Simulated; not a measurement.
# Bi4Ti2, a composed functional: a self-consistent calculation at fixed positions

Program: an electronic-structure code (development build), plane waves with its own PAW datasets. The cell is a known structure type with other elements put in, at an estimated volume. It was generated, and needn't be a real material.

## Input

Lengths are in Å, energies in eV and positions fractional. Keys for the starting density, mixing and convergence are left out.

```yaml
crystal:
  lattice:
    - [0.0, 4.231953, 0.0]
    - [6.342951, -2.115977, 0.0]
    - [1.228611, 0.0, -5.505522]
  atoms:
    - { symbol: Bi, position: [0.156, 0.312, 0.679] }
    - { symbol: Bi, position: [0.844, 0.688, 0.321] }
    - { symbol: Bi, position: [0.576, 0.152, 0.204] }
    - { symbol: Bi, position: [0.424, 0.848, 0.796] }
    - { symbol: Ti, position: [0.226, 0.452, 0.18], spin: 1.0 }
    - { symbol: Ti, position: [0.774, 0.548, 0.82], spin: -1.0 }
kpoints:
  mp_grid: { grid: [3, 2, 2], shift: [0, 0, 0] }
magnetization:
  spin_polarized: true
scf:
  occupations: { method: fermi_dirac }
hamiltonian:
  pseudopotentials: { kind: paw }
  xc: { preset: r2scan0, exx: 0.075 }
basis:
  ecutwfc: 500
```

## Result

The hybrid ran on the mesh above. Its free energy and density were then corrected to a 5×3×3 mesh, by adding the change that an r2SCAN run showed between the two meshes.

- Free energy: -54648.2174 eV per cell, -9108.0362 eV per atom (its zero depends on the PAW datasets)
- Valence electrons: 84
- k-points at the start of the run: 8
- Spin: collinear
- Total spin moment of the cell: about -1.9 μB

Electrons near each atom are the smooth valence density's integral over a sphere (radii in Å: Bi 1.40, Ti 1.40). The spheres may overlap, only waves up to 11 Å⁻¹ are summed, and the values aren't ionic charges. The spin moments are the program's own, from other spheres that don't overlap.

| Atom | Electrons | Spin moment, μB |
|---|---|---|
| Bi 1 | 13.00 | 0.02 |
| Bi 2 | 13.00 | 0.02 |
| Bi 3 | 12.94 | 0.02 |
| Bi 4 | 12.94 | 0.02 |
| Ti 5 | 10.98 | -0.39 |
| Ti 6 | 10.98 | -0.39 |

Long-wave Fourier components of the smooth valence density, as the integral over the cell of the density times exp(-iG·r), in electrons:

| h k l | d, Å | Re | Im |
|---|---|---|---|
| 0 1 0 | 6.191 | -14.9 | 0.00 |
| 0 0 1 | 5.505 | 5.06 | 0.00 |
| 0 1 1 | 4.647 | -4.34 | 0.00 |
| 1 0 0 | 4.005 | -4.06 | 0.00 |
| 1 -1 0 | 4.005 | -4.07 | 0.00 |
| 0 1 -1 | 3.730 | 2.96 | 0.00 |
| 1 0 1 | 3.353 | -0.85 | 0.00 |
| 1 -1 -1 | 3.353 | -0.85 | 0.00 |
| 1 0 -1 | 3.135 | -13.5 | 0.00 |
| 1 -1 1 | 3.135 | -13.5 | 0.00 |
| 0 2 0 | 3.095 | -4.72 | 0.00 |
| 0 2 1 | 2.991 | -8.38 | 0.00 |
| 1 1 0 | 2.955 | -23.6 | 0.00 |
| 1 -2 0 | 2.955 | -23.6 | 0.00 |

This state isn't known to be the ground state. The atoms' spin moments are those before the correction to the finer mesh.
